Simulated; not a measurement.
# Cd4Ge6Cl2, a composed functional: a self-consistent calculation at fixed positions

Program: an electronic-structure code (development build), plane waves with its own PAW datasets. The cell is a known structure type with other elements put in, then strained and with its atoms displaced. It was generated, and needn't be a real material.

## Input

Lengths are in Å, energies in eV and positions fractional. Keys for the starting density, mixing and convergence are left out.

```yaml
crystal:
  lattice:
    - [3.967967, 4.530189, -0.019393]
    - [4.065322, -4.616545, -0.031364]
    - [1.474161, -0.025226, -7.550393]
  atoms:
    - { symbol: Cd, position: [0.147421, 0.869099, 0.997437] }
    - { symbol: Cd, position: [0.851521, 0.161891, 0.50782] }
    - { symbol: Cd, position: [0.631766, 0.351354, 0.925213] }
    - { symbol: Cd, position: [0.353507, 0.631697, 0.412937] }
    - { symbol: Ge, position: [0.165771, 0.073338, 0.664397] }
    - { symbol: Ge, position: [0.075347, 0.154035, 0.200299] }
    - { symbol: Ge, position: [0.047708, 0.447642, 0.969861] }
    - { symbol: Ge, position: [0.448039, 0.043961, 0.470932] }
    - { symbol: Ge, position: [0.406429, 0.311899, 0.236188] }
    - { symbol: Ge, position: [0.335308, 0.405154, 0.737621] }
    - { symbol: Cl, position: [0.601692, 0.893661, 0.014958] }
    - { symbol: Cl, position: [0.892943, 0.585958, 0.492978] }
kpoints:
  mp_grid: { grid: [3, 3, 3], shift: [0.5, 0.0, 0.0] }
magnetization:
  spin_polarized: false
scf:
  occupations: { method: cold, width: 0.1852 }
  lower_state_search: "off"
hamiltonian:
  pseudopotentials: { kind: paw }
  xc: { exchange: r2scan, correlation: pbe }
basis:
  ecutwfc: 500
```

## Result

- Free energy: -61049.9781 eV per cell, -5087.4982 eV per atom (its zero depends on the PAW datasets)
- Energy extrapolated to zero smearing: -61049.9772 eV per cell
- Valence electrons: 178
- k-points at the start of the run: 14
- Spin: not polarised

Electrons near each atom are the smooth valence density's integral over a sphere (radii in Å: Cd 1.40, Ge 1.40, Cl 1.28). The spheres may overlap, only waves up to 11 Å⁻¹ are summed, and the values aren't ionic charges.

| Atom | Electrons |
|---|---|
| Cd 1 | 18.78 |
| Cd 2 | 18.91 |
| Cd 3 | 18.87 |
| Cd 4 | 18.75 |
| Ge 5 | 13.35 |
| Ge 6 | 13.31 |
| Ge 7 | 13.07 |
| Ge 8 | 13.35 |
| Ge 9 | 13.31 |
| Ge 10 | 13.13 |
| Cl 11 | 6.22 |
| Cl 12 | 6.24 |

Long-wave Fourier components of the smooth valence density, as its integral over the cell times exp(-iG·r), in electrons:

| h k l | d, Å | Re | Im |
|---|---|---|---|
| 0 0 1 | 7.541 | -1.87 | -2.04 |
| 0 1 0 | 6.028 | 1.85 | -38.4 |
| 1 0 0 | 5.907 | -0.87 | -35.4 |
| 0 1 1 | 5.105 | -8.45 | -1.75 |
| 1 0 1 | 5.022 | 6.76 | 3.63 |
| 1 -1 0 | 4.573 | 3.07 | -2.90 |
| 0 1 -1 | 4.392 | -17.1 | 7.92 |
| 1 0 -1 | 4.351 | 17.0 | -4.42 |
| 1 1 0 | 3.937 | 29.6 | -1.60 |
| 1 -1 -1 | 3.914 | -10.0 | -30.5 |
| 1 -1 1 | 3.906 | 13.2 | -31.7 |
| 1 1 1 | 3.813 | -0.65 | 4.27 |
| 0 0 2 | 3.771 | 40.4 | 12.9 |
| 0 1 2 | 3.442 | 0.22 | -7.20 |

This state isn't known to be the ground state.
